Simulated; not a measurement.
# Cu2Sc2O4, r2SCAN +U: a self-consistent calculation at fixed positions

Program: an electronic-structure code (development build), plane waves with its own PAW datasets. The cell matches entry 4000156 of the Crystallography Open Database, at 0.965 times its volume per atom.

## Input

Lengths are in Å, energies in eV and positions fractional. Keys for the starting density, mixing and convergence are left out.

```yaml
crystal:
  lattice:
    - [3.17673786, 0.0, 0.0]
    - [-1.58836893, 2.75114037, 0.0]
    - [0.0, 0.0, 11.25159717]
  atoms:
    - { symbol: Cu, position: [0.3333, 0.6667, 0.25] }
    - { symbol: Cu, position: [0.6666, 0.3333, 0.75] }
    - { symbol: Sc, position: [0.0, 0.0, 0.5] }
    - { symbol: Sc, position: [0.0, 0.0, 0.0] }
    - { symbol: O, position: [0.3333, 0.6667, 0.08928] }
    - { symbol: O, position: [0.6666, 0.3333, 0.58928] }
    - { symbol: O, position: [0.3333, 0.6667, 0.41072] }
    - { symbol: O, position: [0.6667, 0.3334, 0.91072] }
kpoints:
  mp_grid: { grid: [6, 6, 2], shift: [0.0, 0.0, 0.5] }
magnetization:
  spin_polarized: false
scf:
  occupations: { method: fermi_dirac }
hamiltonian:
  pseudopotentials: { kind: paw }
  xc: r2scan
  hubbard:
    projectors: all-electron-ortho-atomic
    sites: [{ species: Cu, l: d, u: 3.66, j: 0.86 }]
basis:
  ecutwfc: 500
```

## Result

- Free energy: -19827.4725 eV per cell, -2478.4341 eV per atom (its zero depends on the PAW datasets)
- Energy extrapolated to zero smearing: -19827.4725 eV per cell
- Valence electrons: 84
- k-points at the start of the run: 36
- Spin: not polarised

Electrons near each atom are the smooth valence density's integral over a sphere (radii in Å: Cu 1.40, Sc 1.40, O 0.95). The spheres may overlap, only waves up to 11 Å⁻¹ are summed, and the values aren't ionic charges.

| Atom | Electrons |
|---|---|
| Cu 1 | 19.18 |
| Cu 2 | 19.18 |
| Sc 3 | 10.08 |
| Sc 4 | 10.08 |
| O 5 | 5.84 |
| O 6 | 5.84 |
| O 7 | 5.84 |
| O 8 | 5.84 |

Eigenvalues of the Hubbard occupation matrices (for one spin):

- Cu 1 3d: 0.87 0.99 0.99 1.00 1.00
- Cu 2 3d: 0.87 0.99 0.99 1.00 1.00

Long-wave Fourier components of the smooth valence density, as its integral over the cell times exp(-iG·r), in electrons:

| h k l | d, Å | Re | Im |
|---|---|---|---|
| 0 0 2 | 5.626 | -7.11 | 0.00 |
| 0 0 4 | 2.813 | 29.6 | 0.00 |
| 0 1 0 | 2.751 | -10.9 | 0.00 |
| 1 0 0 | 2.751 | -10.9 | -0.01 |
| 1 -1 0 | 2.751 | -10.9 | -0.01 |
| 0 1 1 | 2.672 | 31.5 | 0.00 |
| 0 1 -1 | 2.672 | -31.5 | 0.00 |
| 1 0 1 | 2.672 | -31.5 | -0.01 |
| 1 0 -1 | 2.672 | 31.5 | 0.01 |
| 1 -1 1 | 2.672 | 31.5 | 0.01 |
| 1 -1 -1 | 2.672 | -31.5 | -0.01 |
| 0 1 2 | 2.471 | 20.3 | 0.00 |
| 0 1 -2 | 2.471 | 20.3 | 0.00 |
| 1 0 2 | 2.471 | 20.3 | 0.01 |

This state isn't known to be the ground state.
